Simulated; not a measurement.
# I4Cl12Co4Eu2Ga6, a composed functional: a self-consistent calculation at fixed positions

Program: an electronic-structure code (development build), plane waves with its own PAW datasets. The cell is a stack of two films. It was generated, and needn't be a real material.

## Input

Lengths are in Å, energies in eV and positions fractional. Keys for the starting density, mixing and convergence are left out.

```yaml
crystal:
  lattice:
    - [5.920494, -0.055016, 0.167731]
    - [1.317979, -5.857958, -0.054775]
    - [0.575732, 0.325445, 21.290092]
  atoms:
    - { symbol: I, position: [0.232658, 0.47238, 0.06649] }
    - { symbol: I, position: [0.80992, 0.244942, 0.387154] }
    - { symbol: I, position: [0.032954, 0.699363, 0.278794] }
    - { symbol: I, position: [0.532887, 0.511919, 0.604229] }
    - { symbol: Cl, position: [0.510377, 0.837803, 0.04227] }
    - { symbol: Cl, position: [0.091058, 0.617958, 0.382864] }
    - { symbol: Cl, position: [0.677241, 0.358923, 0.292266] }
    - { symbol: Cl, position: [0.255809, 0.151366, 0.627145] }
    - { symbol: Cl, position: [0.397895, 0.394026, 0.151934] }
    - { symbol: Cl, position: [0.006935, 0.148864, 0.503928] }
    - { symbol: Cl, position: [0.832548, 0.834881, 0.174406] }
    - { symbol: Cl, position: [0.412435, 0.552295, 0.514344] }
    - { symbol: Cl, position: [0.241957, 0.018083, 0.262001] }
    - { symbol: Cl, position: [0.832792, 0.745663, 0.61263] }
    - { symbol: Cl, position: [0.978351, 0.231631, 0.07069] }
    - { symbol: Cl, position: [0.538804, 0.009729, 0.405338] }
    - { symbol: Co, position: [0.674272, 0.283675, 0.745331] }
    - { symbol: Co, position: [0.308744, 0.899701, 0.867932] }
    - { symbol: Co, position: [0.291439, 0.812761, 0.719593] }
    - { symbol: Co, position: [0.695288, 0.25736, 0.869476] }
    - { symbol: Eu, position: [0.174171, 0.403261, 0.942525] }
    - { symbol: Eu, position: [0.856863, 0.711452, 0.807416] }
    - { symbol: Ga, position: [0.567575, 0.61436, 0.943759] }
    - { symbol: Ga, position: [0.355174, 0.537487, 0.806517] }
    - { symbol: Ga, position: [0.020238, 0.161594, 0.806895] }
    - { symbol: Ga, position: [0.921175, 0.001645, 0.939908] }
    - { symbol: Ga, position: [0.5865, 0.004281, 0.943857] }
    - { symbol: Ga, position: [0.406694, 0.135058, 0.806164] }
kpoints:
  mp_grid: { grid: [3, 3, 1], shift: [0.0, 0.0, 0.5] }
magnetization:
  spin_polarized: false
scf:
  occupations: { method: cold, width: 0.0569 }
  lower_state_search: "off"
hamiltonian:
  pseudopotentials: { kind: paw }
  xc: { exchange: { pbe: 0.86, b88: 0.14 }, correlation: pbe }
basis:
  ecutwfc: 420
```

## Result

- Free energy: -103759.2620 eV per cell, -3705.6879 eV per atom (its zero depends on the PAW datasets)
- Energy extrapolated to zero smearing: -103759.2727 eV per cell
- Valence electrons: 332
- k-points at the start of the run: 5
- Spin: not polarised

Electrons near each atom are the smooth valence density's integral over a sphere (radii in Å: I 1.40, Cl 1.28, Co 1.39, Eu 1.40, Ga 1.40). The spheres may overlap, only waves up to 11 Å⁻¹ are summed, and the values aren't ionic charges.

| Atom | Electrons |
|---|---|
| I 1 | 15.39 |
| I 2 | 14.98 |
| I 3 | 14.98 |
| I 4 | 15.15 |
| Cl 5 | 6.22 |
| Cl 6 | 6.23 |
| Cl 7 | 6.25 |
| Cl 8 | 6.06 |
| Cl 9 | 6.34 |
| Cl 10 | 6.09 |
| Cl 11 | 6.13 |
| Cl 12 | 6.38 |
| Cl 13 | 6.10 |
| Cl 14 | 6.10 |
| Cl 15 | 6.24 |
| Cl 16 | 6.13 |
| Co 17 | 16.38 |
| Co 18 | 16.90 |
| Co 19 | 16.03 |
| Co 20 | 16.86 |
| Eu 21 | 14.86 |
| Eu 22 | 14.68 |
| Ga 23 | 12.08 |
| Ga 24 | 12.29 |
| Ga 25 | 12.38 |
| Ga 26 | 12.43 |
| Ga 27 | 12.70 |
| Ga 28 | 12.72 |

Long-wave Fourier components of the smooth valence density, as its integral over the cell times exp(-iG·r), in electrons:

| h k l | d, Å | Re | Im |
|---|---|---|---|
| 0 0 1 | 21.257 | 59.6 | 77.3 |
| 0 0 2 | 10.629 | -23.8 | 72.6 |
| 0 0 3 | 7.086 | -9.89 | 10.7 |
| 0 1 0 | 5.843 | -8.44 | -15.1 |
| 1 0 0 | 5.756 | -16.5 | -7.94 |
| 0 1 -1 | 5.680 | 0.76 | -14.5 |
| 1 0 1 | 5.644 | -1.12 | -54.6 |
| 0 1 1 | 5.589 | 17.0 | 9.36 |
| 1 0 -1 | 5.473 | -10.8 | 23.6 |
| 0 0 4 | 5.314 | -13.8 | -25.4 |
| 1 0 2 | 5.196 | -30.3 | 12.3 |
| 0 1 -2 | 5.190 | -28.8 | -41.5 |
| 0 1 2 | 5.054 | 10.3 | 20.3 |
| 1 0 -2 | 4.937 | 13.9 | -7.14 |

This state isn't known to be the ground state.
